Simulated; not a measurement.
# NC2H3F2, revPBE: a self-consistent calculation at fixed positions

Program: an electronic-structure code (development build), plane waves with its own PAW datasets. The system is an isolated atom, molecule or cluster in a periodic box.

## Input

Lengths are in Å, energies in eV and positions fractional. Keys for the starting density, mixing and convergence are left out.

```yaml
crystal:
  lattice:
    - [14.47442, 0.0, 0.0]
    - [0.0, 12.866649, 0.0]
    - [0.0, 0.0, 12.346842]
  atoms:
    - { symbol: "N", position: [0.407956601, 0.458982342, 0.493797738] }
    - { symbol: C, position: [0.489451182, 0.513884197, 0.53300444] }
    - { symbol: C, position: [0.573415685, 0.472735866, 0.52186513] }
    - { symbol: H, position: [0.417175854, 0.44775058, 0.413818167] }
    - { symbol: H, position: [0.352991503, 0.512540743, 0.498670279] }
    - { symbol: F, position: [0.479795687, 0.602899907, 0.586181833] }
    - { symbol: F, position: [0.647008497, 0.521277279, 0.553534174] }
    - { symbol: H, position: [0.579087247, 0.397100093, 0.47549565] }
kpoints:
  mp_grid: { grid: [1, 1, 1], shift: [0.0, 0.0, 0.0] }
magnetization:
  spin_polarized: false
scf:
  occupations: { method: fermi_dirac }
  lower_state_search: "off"
hamiltonian:
  pseudopotentials: { kind: paw }
  xc: revpbe
basis:
  ecutwfc: 420
```

## Result

- Free energy: -2554.9039 eV per cell, -319.3630 eV per atom (its zero depends on the PAW datasets)
- Energy extrapolated to zero smearing: -2554.9039 eV per cell
- Valence electrons: 30
- k-points at the start of the run: 1
- Spin: not polarised

Electrons near each atom are the smooth valence density's integral over a sphere (radii in Å: N 1.02, C 1.06, H 0.66, F 0.96). The spheres may overlap, only waves up to 11 Å⁻¹ are summed, and the values aren't ionic charges.

| Atom | Electrons |
|---|---|
| N 1 | 5.43 |
| C 2 | 5.14 |
| C 3 | 5.15 |
| H 4 | 0.99 |
| H 5 | 0.90 |
| F 6 | 6.86 |
| F 7 | 6.89 |
| H 8 | 0.82 |

Long-wave Fourier components of the smooth valence density, as its integral over the cell times exp(-iG·r), in electrons:

| h k l | d, Å | Re | Im |
|---|---|---|---|
| 1 0 0 | 14.474 | -24.8 | 2.73 |
| 0 1 0 | 12.867 | -27.4 | 2.71 |
| 0 0 1 | 12.347 | -27.6 | 6.47 |
| 1 1 0 | 9.617 | 21.9 | -5.49 |
| 1 -1 0 | 9.617 | 22.9 | -0.18 |
| 1 0 1 | 9.394 | 21.0 | -8.02 |
| 1 0 -1 | 9.394 | 24.5 | 2.95 |
| 0 1 1 | 8.909 | 22.6 | -7.71 |
| 0 1 -1 | 8.909 | 27.9 | 3.56 |
| 1 1 1 | 7.587 | -15.9 | 9.47 |
| 1 1 -1 | 7.587 | -24.4 | -0.13 |
| 1 -1 1 | 7.587 | -21.8 | 5.15 |
| 1 -1 -1 | 7.587 | -20.5 | -4.00 |
| 2 0 0 | 7.237 | 13.0 | -2.01 |

This state isn't known to be the ground state.
